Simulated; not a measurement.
# Hf4Zn8, PBE: a self-consistent calculation at fixed positions

Program: an electronic-structure code (development build), plane waves with its own PAW datasets. The cell is a crystal's, with a point defect. It was generated, and needn't be a real material.

## Input

Lengths are in Å, energies in eV and positions fractional. Keys for the starting density, mixing and convergence are left out.

```yaml
crystal:
  lattice:
    - [-3.734964, 7.254201, 3.67398]
    - [3.679745, -0.026397, 3.671554]
    - [3.679674, 3.612618, -0.026325]
  atoms:
    - { symbol: Hf, position: [0.994648, 0.034036, 0.983833] }
    - { symbol: Hf, position: [0.4976, 0.508076, 0.999838] }
    - { symbol: Zn, position: [0.124194, 0.402376, 0.226281] }
    - { symbol: Hf, position: [0.623543, 0.882667, 0.265144] }
    - { symbol: Zn, position: [0.314787, 0.941209, 0.610734] }
    - { symbol: Hf, position: [0.810633, 0.489161, 0.639515] }
    - { symbol: Zn, position: [0.053932, 0.696433, 0.622654] }
    - { symbol: Zn, position: [0.537667, 0.14266, 0.654382] }
    - { symbol: Zn, position: [0.313699, 0.908775, 0.122502] }
    - { symbol: Zn, position: [0.822008, 0.446269, 0.148394] }
    - { symbol: Zn, position: [0.310541, 0.476739, 0.591607] }
    - { symbol: Zn, position: [0.810242, 0.944234, 0.603739] }
kpoints:
  mp_grid: { grid: [2, 4, 4], shift: [0.0, 0.5, 0.5] }
magnetization:
  spin_polarized: false
scf:
  occupations: { method: fermi_dirac }
  lower_state_search: "off"
hamiltonian:
  pseudopotentials: { kind: paw }
  xc: pbe
basis:
  ecutwfc: 420
```

## Result

- Free energy: -89436.5747 eV per cell, -7453.0479 eV per atom (its zero depends on the PAW datasets)
- Energy extrapolated to zero smearing: -89436.4167 eV per cell
- Valence electrons: 200
- k-points at the start of the run: 16
- Spin: not polarised

Electrons near each atom are the smooth valence density's integral over a sphere (radii in Å: Hf 1.40, Zn 1.40). The spheres may overlap, only waves up to 11 Å⁻¹ are summed, and the values aren't ionic charges.

| Atom | Electrons |
|---|---|
| Hf 1 | 23.90 |
| Hf 2 | 23.98 |
| Zn 3 | 11.10 |
| Hf 4 | 24.02 |
| Zn 5 | 11.58 |
| Hf 6 | 24.51 |
| Zn 7 | 11.68 |
| Zn 8 | 11.60 |
| Zn 9 | 11.56 |
| Zn 10 | 11.65 |
| Zn 11 | 11.51 |
| Zn 12 | 11.84 |

Long-wave Fourier components of the smooth valence density, as its integral over the cell times exp(-iG·r), in electrons:

| h k l | d, Å | Re | Im |
|---|---|---|---|
| 1 0 0 | 8.494 | -4.64 | 20.7 |
| 0 1 0 | 4.441 | -3.44 | 13.0 |
| 0 1 1 | 4.425 | 10.7 | -20.4 |
| 1 0 1 | 4.389 | -1.84 | 4.20 |
| 2 0 0 | 4.247 | 9.29 | 10.8 |
| 1 -1 0 | 4.245 | 4.39 | 0.75 |
| 0 0 1 | 4.245 | 4.19 | 5.61 |
| 1 1 1 | 4.205 | 31.2 | 0.07 |
| 1 -1 -1 | 3.693 | 0.38 | 9.69 |
| 1 1 0 | 3.685 | 2.55 | -12.2 |
| 2 0 1 | 3.626 | 13.0 | -6.34 |
| 1 0 -1 | 3.394 | 0.02 | -16.5 |
| 2 -1 0 | 3.371 | 4.59 | -8.24 |
| 2 1 1 | 3.337 | -9.49 | 6.53 |

This state isn't known to be the ground state.
